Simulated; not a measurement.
# Pd3In3Yb3, r2SCAN: a self-consistent calculation at fixed positions

Program: an electronic-structure code (development build), plane waves with its own PAW datasets. The cell is a known structure type with other elements put in, at an estimated volume. It was generated, and needn't be a real material.

## Input

Lengths are in Å, energies in eV and positions fractional. Keys for the starting density, mixing and convergence are left out.

```yaml
crystal:
  lattice:
    - [3.768094, 6.526527, 0.0]
    - [-3.768094, 6.526527, 0.0]
    - [0.0, 0.0, 3.937238]
  atoms:
    - { symbol: Pd, position: [0.3333, 0.3334, 0.0] }
    - { symbol: Pd, position: [0.6667, 0.6666, 0.0] }
    - { symbol: Pd, position: [0.0, 0.0, 0.5] }
    - { symbol: In, position: [0.245, 0.755, 0.0] }
    - { symbol: In, position: [0.755, 0.0, 0.0] }
    - { symbol: In, position: [0.0, 0.245, 0.0] }
    - { symbol: Yb, position: [0.585, 0.415, 0.5] }
    - { symbol: Yb, position: [0.415, 0.0, 0.5] }
    - { symbol: Yb, position: [0.0, 0.585, 0.5] }
kpoints:
  mp_grid: { grid: [3, 3, 5], shift: [0.0, 0.0, 0.5] }
magnetization:
  spin_polarized: false
scf:
  occupations: { method: fermi_dirac, width: 0.1148 }
  lower_state_search: standard
hamiltonian:
  pseudopotentials: { kind: paw }
  xc: r2scan
basis:
  ecutwfc: 500
```

## Result

- Free energy: -79217.7669 eV per cell, -8801.9741 eV per atom (its zero depends on the PAW datasets)
- Energy extrapolated to zero smearing: -79217.5102 eV per cell
- Valence electrons: 165
- k-points at the start of the run: 12
- Spin: not polarised

Electrons near each atom are the smooth valence density's integral over a sphere (radii in Å: Pd 1.40, In 1.40, Yb 1.40). The spheres may overlap, only waves up to 11 Å⁻¹ are summed, and the values aren't ionic charges.

| Atom | Electrons |
|---|---|
| Pd 1 | 17.37 |
| Pd 2 | 17.37 |
| Pd 3 | 17.53 |
| In 4 | 11.60 |
| In 5 | 11.60 |
| In 6 | 11.60 |
| Yb 7 | 22.03 |
| Yb 8 | 22.03 |
| Yb 9 | 22.03 |

Long-wave Fourier components of the smooth valence density, as its integral over the cell times exp(-iG·r), in electrons:

| h k l | d, Å | Re | Im |
|---|---|---|---|
| 0 1 0 | 6.527 | -3.63 | 0.00 |
| 1 1 0 | 6.527 | -3.61 | 0.00 |
| 1 0 0 | 6.527 | -3.61 | 0.00 |
| 0 0 1 | 3.937 | -14.6 | 0.00 |
| 1 2 0 | 3.768 | 9.46 | -17.5 |
| 1 -1 0 | 3.768 | 9.46 | -17.5 |
| 2 1 0 | 3.768 | 9.46 | 17.5 |
| 0 1 1 | 3.371 | -4.06 | 0.00 |
| 0 1 -1 | 3.371 | -4.06 | 0.00 |
| 1 0 1 | 3.371 | -4.05 | 0.00 |
| 1 0 -1 | 3.371 | -4.05 | 0.00 |
| 1 1 1 | 3.371 | -4.05 | 0.00 |
| 1 1 -1 | 3.371 | -4.05 | 0.00 |
| 0 2 0 | 3.263 | 25.7 | 0.00 |

This state isn't known to be the ground state.
